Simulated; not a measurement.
# O2NaNi, a composed functional: a self-consistent calculation at fixed positions

Program: an electronic-structure code (development build), plane waves with its own PAW datasets. The cell is a known structure type with other elements put in, at an estimated volume. It was generated, and needn't be a real material.

## Input

Lengths are in Å, energies in eV and positions fractional. Keys for the starting density, mixing and convergence are left out.

```yaml
crystal:
  lattice:
    - [0.0, 2.818495, 0.0]
    - [2.774148, -1.409247, 0.0]
    - [-0.561482, 1.409247, -5.238104]
  atoms:
    - { symbol: O, position: [0.278, 0.761, 0.205], spin: 0.0 }
    - { symbol: O, position: [0.722, 0.239, 0.795], spin: 0.0 }
    - { symbol: Na, position: [0.5, 0.5, 0.5], spin: 0.0 }
    - { symbol: Ni, position: [0.0, 0.0, 0.0], spin: 2.0 }
kpoints:
  mp_grid: { grid: [4, 4, 2], shift: [0, 0, 0] }
magnetization:
  spin_polarized: true
scf:
  occupations: { method: fermi_dirac, width: 0.0112 }
hamiltonian:
  pseudopotentials: { kind: paw }
  xc:
    exchange: pbe
    correlation: pbe
    exx: { coeff: 0.104, omega: 0.321 }
basis:
  ecutwfc: 420
```

## Result

The hybrid ran on the mesh above. Its free energy and density were then corrected to a 7×6×4 mesh, by adding the change that a PBE run showed between the two meshes.

- Free energy: -8459.6606 eV per cell, -2114.9152 eV per atom (its zero depends on the PAW datasets)
- Valence electrons: 39
- k-points at the start of the run: 20
- Spin: collinear
- Total spin moment of the cell: about 1.0 μB

Electrons near each atom are the smooth valence density's integral over a sphere (radii in Å: O 0.95, Na 1.40, Ni 1.38). The spheres may overlap, only waves up to 11 Å⁻¹ are summed, and the values aren't ionic charges. The spin moments are the program's own, from other spheres that don't overlap.

| Atom | Electrons | Spin moment, μB |
|---|---|---|
| O 1 | 5.65 | 0.08 |
| O 2 | 5.65 | 0.08 |
| Na 3 | 8.63 | 0.00 |
| Ni 4 | 18.07 | 0.80 |

Long-wave Fourier components of the smooth valence density, as its integral over the cell times exp(-iG·r), in electrons:

| h k l | d, Å | Re | Im |
|---|---|---|---|
| 0 0 1 | 5.238 | 11.2 | 0.00 |
| 0 1 0 | 2.758 | 7.01 | 0.00 |
| 0 0 2 | 2.619 | 11.9 | 0.00 |
| 0 1 -1 | 2.555 | 11.1 | 0.00 |
| 1 0 0 | 2.468 | 4.67 | 0.00 |
| 1 -1 1 | 2.468 | 4.67 | 0.00 |
| 1 0 1 | 2.414 | 10.5 | 0.00 |
| 1 -1 0 | 2.414 | 10.5 | 0.00 |
| 0 1 1 | 2.340 | 24.7 | 0.00 |
| 1 0 -1 | 2.087 | 22.1 | 0.00 |
| 1 -1 2 | 2.087 | 22.0 | 0.00 |
| 0 1 -2 | 2.009 | 1.61 | 0.00 |
| 1 0 2 | 1.993 | 2.87 | 0.00 |
| 1 -1 -1 | 1.993 | 2.88 | 0.00 |

This state isn't known to be the ground state.
